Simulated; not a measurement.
# MgEr, r2SCANh: a self-consistent calculation at fixed positions

Program: an electronic-structure code (development build), plane waves with its own PAW datasets. The cell is a known structure type with other elements put in, at an estimated volume. It was generated, and needn't be a real material.

## Input

Lengths are in Å, energies in eV and positions fractional. Keys for the starting density, mixing and convergence are left out.

```yaml
crystal:
  lattice:
    - [3.819504, 0.0, 0.0]
    - [0.0, 3.819504, 0.0]
    - [0.0, 0.0, 3.819504]
  atoms:
    - { symbol: Mg, position: [0.0, 0.0, 0.0] }
    - { symbol: Er, position: [0.5, 0.5, 0.5] }
kpoints:
  mp_grid: { grid: [3, 3, 3], shift: [0, 0, 0] }
magnetization:
  spin_polarized: false
scf:
  occupations: { method: fermi_dirac }
hamiltonian:
  pseudopotentials: { kind: paw }
  xc: r2scanh
basis:
  ecutwfc: 500
```

## Result

The hybrid ran on the mesh above. Its free energy and density were then corrected to a 5×5×5 mesh, by adding the change that an r2SCAN run showed between the two meshes.

- Free energy: -14020.5193 eV per cell, -7010.2597 eV per atom (its zero depends on the PAW datasets)
- Valence electrons: 32
- Spin: not polarised

Electrons near each atom are the smooth valence density's integral over a sphere (radii in Å: Mg 1.40, Er 1.40). The spheres may overlap, only waves up to 11 Å⁻¹ are summed, and the values aren't ionic charges.

| Atom | Electrons |
|---|---|
| Mg 1 | 8.92 |
| Er 2 | 19.96 |

Long-wave Fourier components of the smooth valence density, as its integral over the cell times exp(-iG·r), in electrons:

| h k l | d, Å | Re | Im |
|---|---|---|---|
| 0 0 1 | 3.820 | -8.75 | 0.00 |
| 0 1 0 | 3.820 | -8.75 | 0.00 |
| 1 0 0 | 3.820 | -8.69 | 0.00 |
| 0 1 1 | 2.701 | 20.3 | 0.00 |
| 0 1 -1 | 2.701 | 20.3 | 0.00 |
| 1 0 1 | 2.701 | 20.3 | 0.00 |
| 1 0 -1 | 2.701 | 20.3 | 0.00 |
| 1 1 0 | 2.701 | 20.3 | 0.00 |
| 1 -1 0 | 2.701 | 20.3 | 0.00 |
| 1 1 1 | 2.205 | -5.50 | 0.00 |
| 1 1 -1 | 2.205 | -5.50 | 0.00 |
| 1 -1 1 | 2.205 | -5.50 | 0.00 |
| 1 -1 -1 | 2.205 | -5.50 | 0.00 |
| 0 0 2 | 1.910 | 15.4 | 0.00 |

A later search on this cell and these settings reached a state 52 meV per atom lower, so the state above isn't the ground state.
